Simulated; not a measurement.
# CaSnSi2O6, a composed functional: a self-consistent calculation at fixed positions

Program: an electronic-structure code (development build), plane waves with its own PAW datasets. The cell is a known structure type with other elements put in, then strained and with its atoms displaced. It was generated, and needn't be a real material.

## Input

Lengths are in Å, energies in eV and positions fractional. Keys for the starting density, mixing and convergence are left out.

```yaml
crystal:
  lattice:
    - [2.361739, 4.251806, 0.068527]
    - [-2.456947, 4.306775, -0.025151]
    - [-2.321853, 1.481542, 5.674732]
  atoms:
    - { symbol: Ca, position: [0.004462, 0.994646, 0.009532] }
    - { symbol: Sn, position: [0.500129, 0.991269, 0.500317] }
    - { symbol: Si, position: [0.239941, 0.522033, 0.71745] }
    - { symbol: Si, position: [0.76291, 0.47672, 0.278932] }
    - { symbol: O, position: [0.515175, 0.224316, 0.725016] }
    - { symbol: O, position: [0.2693, 0.786511, 0.727271] }
    - { symbol: O, position: [0.938913, 0.548086, 0.722837] }
    - { symbol: O, position: [0.474999, 0.794044, 0.276184] }
    - { symbol: O, position: [0.727453, 0.219726, 0.271014] }
    - { symbol: O, position: [0.055036, 0.446555, 0.277507] }
kpoints:
  mp_grid: { grid: [5, 5, 3], shift: [0.0, 0.0, 0.0] }
magnetization:
  spin_polarized: false
scf:
  occupations: { method: tetrahedron }
  lower_state_search: "off"
hamiltonian:
  pseudopotentials: { kind: paw }
  xc: { exchange: r2scan, correlation: pbesol }
basis:
  ecutwfc: 500
```

## Result

- Free energy: -12573.7185 eV per cell, -1257.3719 eV per atom (its zero depends on the PAW datasets)
- Valence electrons: 68
- k-points at the start of the run: 38
- Spin: not polarised

Electrons near each atom are the smooth valence density's integral over a sphere (radii in Å: Ca 1.40, Sn 1.40, Si 1.40, O 0.95). The spheres may overlap, only waves up to 11 Å⁻¹ are summed, and the values aren't ionic charges.

| Atom | Electrons |
|---|---|
| Ca 1 | 8.47 |
| Sn 2 | 12.74 |
| Si 3 | 10.08 |
| Si 4 | 10.01 |
| O 5 | 6.12 |
| O 6 | 6.10 |
| O 7 | 6.10 |
| O 8 | 6.07 |
| O 9 | 6.12 |
| O 10 | 6.15 |

Long-wave Fourier components of the smooth valence density, as its integral over the cell times exp(-iG·r), in electrons:

| h k l | d, Å | Re | Im |
|---|---|---|---|
| 0 0 1 | 5.711 | -9.77 | -0.44 |
| 1 1 0 | 4.141 | -4.46 | -0.92 |
| 0 1 1 | 4.087 | -5.23 | -1.15 |
| 1 0 0 | 4.074 | -4.84 | -0.32 |
| 1 1 1 | 3.844 | 7.42 | 0.46 |
| 0 1 0 | 3.841 | 7.68 | 0.35 |
| 1 0 -1 | 3.685 | 7.94 | 0.41 |
| 1 0 1 | 3.041 | 20.8 | -0.48 |
| 1 1 -1 | 3.011 | 21.9 | 0.65 |
| 0 1 2 | 2.971 | 20.6 | 0.43 |
| 0 0 2 | 2.856 | -14.1 | -0.74 |
| 0 1 -1 | 2.702 | 1.63 | 0.40 |
| 1 1 2 | 2.688 | 0.83 | -0.82 |
| 1 0 -2 | 2.596 | 0.50 | 0.53 |

This state isn't known to be the ground state.
